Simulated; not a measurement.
# Cd4Sb4S4, r2SCAN with spin-orbit coupling: a self-consistent calculation at fixed positions

Program: an electronic-structure code (development build), plane waves with its own PAW datasets. The cell is a known structure type with other elements put in, at an estimated volume. It was generated, and needn't be a real material.

## Input

Lengths are in Å, energies in eV and positions fractional. Keys for the starting density, mixing and convergence are left out.

```yaml
crystal:
  lattice:
    - [6.419227, 0.0, 0.0]
    - [0.0, 6.323259, 0.0]
    - [2.418183, 0.0, 5.946337]
  atoms:
    - { symbol: Cd, position: [0.7, 0.015, 0.3] }
    - { symbol: Cd, position: [0.3, 0.515, 0.2] }
    - { symbol: Cd, position: [0.3, 0.985, 0.7] }
    - { symbol: Cd, position: [0.7, 0.485, 0.8] }
    - { symbol: Sb, position: [0.149, 0.131, 0.132] }
    - { symbol: Sb, position: [0.851, 0.631, 0.368] }
    - { symbol: Sb, position: [0.851, 0.869, 0.868] }
    - { symbol: Sb, position: [0.149, 0.369, 0.632] }
    - { symbol: S, position: [0.644, 0.145, 0.667] }
    - { symbol: S, position: [0.356, 0.645, 0.833] }
    - { symbol: S, position: [0.356, 0.855, 0.333] }
    - { symbol: S, position: [0.644, 0.355, 0.167] }
kpoints:
  mp_grid: { grid: [3, 3, 3], shift: [0.0, 0.5, 0.0] }
magnetization:
  noncollinear: true
  spin_orbit: true
scf:
  occupations: { method: cold, width: 0.0197 }
hamiltonian:
  pseudopotentials: { kind: paw_fr }
  xc: r2scan
basis:
  ecutwfc: 500
```

## Result

- Free energy: -62610.6699 eV per cell, -5217.5558 eV per atom (its zero depends on the PAW datasets)
- Energy extrapolated to zero smearing: -62610.6699 eV per cell
- Valence electrons: 164
- k-points at the start of the run: 10
- Spin: spinor wavefunctions, with every site's spin moment under 0.01 μB

Electrons near each atom are the smooth valence density's integral over a sphere (radii in Å: Cd 1.40, Sb 1.40, S 1.32). The spheres may overlap, only waves up to 11 Å⁻¹ are summed, and the values aren't ionic charges.

| Atom | Electrons |
|---|---|
| Cd 1 | 19.24 |
| Cd 2 | 19.24 |
| Cd 3 | 19.24 |
| Cd 4 | 19.24 |
| Sb 5 | 13.12 |
| Sb 6 | 13.12 |
| Sb 7 | 13.12 |
| Sb 8 | 13.12 |
| S 9 | 5.54 |
| S 10 | 5.54 |
| S 11 | 5.54 |
| S 12 | 5.54 |

Long-wave Fourier components of the smooth valence density, as its integral over the cell times exp(-iG·r), in electrons:

| h k l | d, Å | Re | Im |
|---|---|---|---|
| 1 0 0 | 5.946 | -3.72 | 0.00 |
| 0 1 1 | 4.332 | -4.17 | 0.00 |
| 0 1 -1 | 4.332 | -4.17 | 0.00 |
| 1 1 0 | 4.332 | -10.7 | 0.00 |
| 1 -1 0 | 4.332 | 10.7 | 0.00 |
| 1 1 1 | 4.074 | 53.8 | 0.00 |
| 1 -1 1 | 4.074 | 53.8 | 0.00 |
| 1 0 2 | 3.182 | -37.4 | 0.00 |
| 0 2 0 | 3.162 | 49.0 | 0.00 |
| 1 1 -1 | 3.118 | -13.1 | 0.00 |
| 1 -1 -1 | 3.118 | -13.1 | 0.00 |
| 0 0 2 | 2.973 | -51.6 | 0.00 |
| 2 0 0 | 2.973 | -56.1 | 0.00 |
| 1 1 2 | 2.842 | -16.4 | 0.00 |

This state isn't known to be the ground state.
